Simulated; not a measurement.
# Cs4S6B2, a composed functional: a self-consistent calculation at fixed positions

Program: an electronic-structure code (development build), plane waves with its own PAW datasets. The cell is a known structure type with other elements put in, at an estimated volume. It was generated, and needn't be a real material.

## Input

Lengths are in Å, energies in eV and positions fractional. Keys for the starting density, mixing and convergence are left out.

```yaml
crystal:
  lattice:
    - [0.0, 6.865614, 0.0]
    - [6.616556, -3.432807, 0.0]
    - [-1.128665, 3.432807, -7.794013]
  atoms:
    - { symbol: Cs, position: [0.5803, 0.79896, 0.63836] }
    - { symbol: Cs, position: [0.4197, 0.20104, 0.36164] }
    - { symbol: Cs, position: [0.80583, 0.42356, 0.8119] }
    - { symbol: Cs, position: [0.19417, 0.57644, 0.1881] }
    - { symbol: S, position: [0.1122, 0.8323, 0.6079] }
    - { symbol: S, position: [0.8878, 0.1677, 0.3921] }
    - { symbol: S, position: [0.2874, 0.3531, 0.7783] }
    - { symbol: S, position: [0.7126, 0.6469, 0.2217] }
    - { symbol: S, position: [0.2346, 0.0, 0.0] }
    - { symbol: S, position: [0.7654, 0.0, 0.0] }
    - { symbol: B, position: [0.1155, 0.0527, 0.8217] }
    - { symbol: B, position: [0.8845, 0.9473, 0.1783] }
kpoints:
  mp_grid: { grid: [3, 3, 3], shift: [0.0, 0.5, 0.0] }
magnetization:
  spin_polarized: false
scf:
  occupations: { method: fermi_dirac }
  lower_state_search: "off"
hamiltonian:
  pseudopotentials: { kind: paw }
  xc:
    exchange: { pbe: { weight: 1.0, kappa: 1.283, mu: 0.1069 } }
    correlation: pbe
basis:
  ecutwfc: 420
```

## Result

- Free energy: -27825.6629 eV per cell, -2318.8052 eV per atom (its zero depends on the PAW datasets)
- Energy extrapolated to zero smearing: -27825.4650 eV per cell
- Valence electrons: 78
- k-points at the start of the run: 10
- Spin: not polarised

Electrons near each atom are the smooth valence density's integral over a sphere (radii in Å: Cs 1.40, S 1.32, B 1.15). The spheres may overlap, only waves up to 11 Å⁻¹ are summed, and the values aren't ionic charges.

| Atom | Electrons |
|---|---|
| Cs 1 | 6.71 |
| Cs 2 | 6.71 |
| Cs 3 | 6.70 |
| Cs 4 | 6.70 |
| S 5 | 5.22 |
| S 6 | 5.22 |
| S 7 | 5.23 |
| S 8 | 5.23 |
| S 9 | 5.17 |
| S 10 | 5.17 |
| B 11 | 2.50 |
| B 12 | 2.50 |

Long-wave Fourier components of the smooth valence density, as its integral over the cell times exp(-iG·r), in electrons:

| h k l | d, Å | Re | Im |
|---|---|---|---|
| 0 0 1 | 7.794 | 2.51 | 0.00 |
| 0 1 0 | 6.548 | 5.64 | 0.00 |
| 1 0 0 | 5.797 | 2.74 | 0.00 |
| 1 -1 1 | 5.797 | 2.74 | 0.00 |
| 1 0 1 | 5.542 | 5.36 | 0.00 |
| 1 -1 0 | 5.542 | 5.36 | 0.00 |
| 0 1 -1 | 5.410 | 0.04 | 0.00 |
| 0 1 1 | 4.693 | -0.11 | 0.00 |
| 1 0 -1 | 4.087 | 2.59 | 0.00 |
| 1 -1 2 | 4.087 | 2.59 | 0.00 |
| 0 0 2 | 3.897 | -8.07 | 0.00 |
| 1 0 2 | 3.826 | -1.06 | 0.00 |
| 1 -1 -1 | 3.826 | -1.06 | 0.00 |
| 1 1 0 | 3.686 | -0.76 | 0.00 |

This state isn't known to be the ground state.
